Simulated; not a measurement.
# F6CaPb, HSE06: a self-consistent calculation at fixed positions

Program: an electronic-structure code (development build), plane waves with its own PAW datasets. The cell is strained, with displaced atoms. It was generated, and needn't be a real material.

## Input

Lengths are in Å, energies in eV and positions fractional. Keys for the starting density, mixing and convergence are left out.

```yaml
crystal:
  lattice:
    - [0.02695, 4.203707, 4.260235]
    - [4.262547, -0.032238, 4.319423]
    - [4.251725, 4.252073, -0.021416]
  atoms:
    - { symbol: F, position: [0.73107, 0.233816, 0.267696] }
    - { symbol: F, position: [0.223756, 0.77786, 0.24775] }
    - { symbol: F, position: [0.235741, 0.766852, 0.747794] }
    - { symbol: F, position: [0.76706, 0.219527, 0.742437] }
    - { symbol: F, position: [0.247964, 0.263651, 0.748641] }
    - { symbol: F, position: [0.748302, 0.746149, 0.259901] }
    - { symbol: Ca, position: [0.516795, 0.512279, 0.445816] }
    - { symbol: Pb, position: [0.967039, 0.022568, 0.988423] }
kpoints:
  mp_grid: { grid: [2, 2, 2], shift: [0, 0, 0] }
magnetization:
  spin_polarized: false
scf:
  occupations: { method: gaussian, width: 0.0129 }
hamiltonian:
  pseudopotentials: { kind: paw }
  xc: hse06
basis:
  ecutwfc: 420
```

## Result

The hybrid ran on the mesh above. Its free energy and density were then corrected to a 4×4×4 mesh, by adding the change that a PBE run showed between the two meshes.

- Free energy: -18580.2326 eV per cell, -2322.5291 eV per atom (its zero depends on the PAW datasets)
- Valence electrons: 66
- k-points at the start of the run: 8
- Spin: not polarised

Electrons near each atom are the smooth valence density's integral over a sphere (radii in Å: F 0.96, Ca 1.40, Pb 1.40). The spheres may overlap, only waves up to 11 Å⁻¹ are summed, and the values aren't ionic charges.

| Atom | Electrons |
|---|---|
| F 1 | 6.78 |
| F 2 | 6.73 |
| F 3 | 6.71 |
| F 4 | 6.79 |
| F 5 | 6.70 |
| F 6 | 6.76 |
| Ca 7 | 8.91 |
| Pb 8 | 12.08 |

Long-wave Fourier components of the smooth valence density, as its integral over the cell times exp(-iG·r), in electrons:

| h k l | d, Å | Re | Im |
|---|---|---|---|
| 0 1 0 | 4.961 | 5.72 | -0.76 |
| 0 0 1 | 4.944 | 1.63 | -1.70 |
| 1 1 1 | 4.912 | 2.39 | 0.16 |
| 1 0 0 | 4.870 | 4.16 | 2.76 |
| 1 1 0 | 4.300 | 28.9 | 1.34 |
| 0 1 1 | 4.244 | 28.6 | 1.57 |
| 1 0 1 | 4.243 | 28.7 | 3.99 |
| 0 1 -1 | 3.049 | 1.38 | -3.15 |
| 1 2 1 | 3.034 | 1.78 | 1.53 |
| 1 0 -1 | 3.007 | 1.33 | -3.63 |
| 1 1 2 | 3.006 | 1.16 | 2.35 |
| 1 -1 0 | 2.995 | 2.16 | 1.44 |
| 2 1 1 | 2.992 | 1.39 | 3.83 |
| 1 2 0 | 2.606 | 7.19 | 1.03 |

This state isn't known to be the ground state.
